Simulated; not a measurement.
# GaP, r2SCAN: a self-consistent calculation at fixed positions

Program: an electronic-structure code (development build), plane waves with its own PAW datasets. The cell matches entry 9008846 of the Crystallography Open Database, at 0.981 times its volume per atom.

## Input

Lengths are in Å, energies in eV and positions fractional. Keys for the starting density, mixing and convergence are left out.

```yaml
crystal:
  lattice:
    - [0.0, 2.707741, 2.707741]
    - [2.707741, 0.0, 2.707741]
    - [2.707741, 2.707741, 0.0]
  atoms:
    - { symbol: Ga, position: [0.0, 0.0, 0.0] }
    - { symbol: P, position: [0.25, 0.25, 0.25] }
kpoints:
  mp_grid: { grid: [6, 6, 6], shift: [0.0, 0.0, 0.0] }
magnetization:
  spin_polarized: false
scf:
  occupations: { method: gaussian, width: 0.0134 }
  lower_state_search: "off"
hamiltonian:
  pseudopotentials: { kind: paw }
  xc: r2scan
basis:
  ecutwfc: 500
```

## Result

- Free energy: -4550.4662 eV per cell, -2275.2331 eV per atom (its zero depends on the PAW datasets)
- Energy extrapolated to zero smearing: -4550.4662 eV per cell
- Valence electrons: 18
- k-points at the start of the run: 16
- Spin: not polarised

Electrons near each atom are the smooth valence density's integral over a sphere (radii in Å: Ga 1.40, P 1.39). The spheres may overlap, only waves up to 11 Å⁻¹ are summed, and the values aren't ionic charges.

| Atom | Electrons |
|---|---|
| Ga 1 | 12.35 |
| P 2 | 4.73 |

Long-wave Fourier components of the smooth valence density, as its integral over the cell times exp(-iG·r), in electrons:

| h k l | d, Å | Re | Im |
|---|---|---|---|
| 0 0 1 | 3.127 | 9.28 | -2.00 |
| 0 1 0 | 3.127 | 9.28 | -2.00 |
| 1 0 0 | 3.127 | 9.28 | -2.00 |
| 1 1 1 | 3.127 | 9.28 | 2.00 |
| 0 1 1 | 2.708 | 7.17 | 0.00 |
| 1 0 1 | 2.708 | 7.17 | 0.00 |
| 1 1 0 | 2.708 | 7.17 | 0.00 |
| 0 1 -1 | 1.915 | 6.88 | 0.00 |
| 1 0 -1 | 1.915 | 6.88 | 0.00 |
| 1 1 2 | 1.915 | 6.88 | 0.00 |
| 1 2 1 | 1.915 | 6.88 | 0.00 |
| 1 -1 0 | 1.915 | 6.88 | 0.00 |
| 2 1 1 | 1.915 | 6.88 | 0.00 |
| 1 1 -1 | 1.633 | 5.78 | 0.17 |

This state isn't known to be the ground state.
